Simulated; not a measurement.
# YbP2Ni2, a composed functional: a self-consistent calculation at fixed positions

Program: an electronic-structure code (development build), plane waves with its own PAW datasets. The cell is strained, with displaced atoms. It was generated, and needn't be a real material.

## Input

Lengths are in Å, energies in eV and positions fractional. Keys for the starting density, mixing and convergence are left out.

```yaml
crystal:
  lattice:
    - [-0.031384, 3.762772, 0.055179]
    - [3.849343, -0.031384, -0.003387]
    - [1.913099, 1.798579, -4.598618]
  atoms:
    - { symbol: Yb, position: [0.96825, 0.967962, 0.012021] }
    - { symbol: P, position: [0.331195, 0.377355, 0.296138] }
    - { symbol: P, position: [0.607033, 0.658249, 0.718239] }
    - { symbol: Ni, position: [0.738986, 0.258705, 0.539391] }
    - { symbol: Ni, position: [0.289956, 0.71426, 0.459256] }
kpoints:
  mp_grid: { grid: [5, 5, 4], shift: [0.0, 0.5, 0.5] }
magnetization:
  spin_polarized: false
scf:
  occupations: { method: fermi_dirac }
  lower_state_search: standard
hamiltonian:
  pseudopotentials: { kind: paw }
  xc: { exchange: r2scan, correlation: pbesol }
basis:
  ecutwfc: 500
```

## Result

- Free energy: -27042.8449 eV per cell, -5408.5690 eV per atom (its zero depends on the PAW datasets)
- Energy extrapolated to zero smearing: -27042.7802 eV per cell
- Valence electrons: 70
- k-points at the start of the run: 50
- Spin: not polarised

Electrons near each atom are the smooth valence density's integral over a sphere (radii in Å: Yb 1.40, P 1.39, Ni 1.38). The spheres may overlap, only waves up to 11 Å⁻¹ are summed, and the values aren't ionic charges.

| Atom | Electrons |
|---|---|
| Yb 1 | 22.19 |
| P 2 | 6.20 |
| P 3 | 5.47 |
| Ni 4 | 18.74 |
| Ni 5 | 18.97 |

Long-wave Fourier components of the smooth valence density, as its integral over the cell times exp(-iG·r), in electrons:

| h k l | d, Å | Re | Im |
|---|---|---|---|
| 0 0 1 | 4.623 | -12.4 | -1.58 |
| 0 1 1 | 3.555 | 26.3 | 3.75 |
| 0 1 0 | 3.552 | 10.5 | 3.63 |
| 1 0 0 | 3.520 | 9.82 | 3.39 |
| 1 0 1 | 3.449 | 12.2 | 2.03 |
| 1 -1 0 | 2.712 | -6.35 | 5.28 |
| 1 1 1 | 2.668 | -7.97 | 5.01 |
| 1 0 -1 | 2.419 | 25.1 | 3.34 |
| 0 1 2 | 2.407 | 1.36 | -1.06 |
| 0 1 -1 | 2.404 | 12.6 | 3.51 |
| 1 -1 -1 | 2.362 | 33.4 | -2.85 |
| 1 0 2 | 2.350 | 23.4 | 0.17 |
| 1 1 0 | 2.331 | 36.0 | 5.19 |
| 1 -1 1 | 2.317 | 36.4 | -5.27 |

This state isn't known to be the ground state.
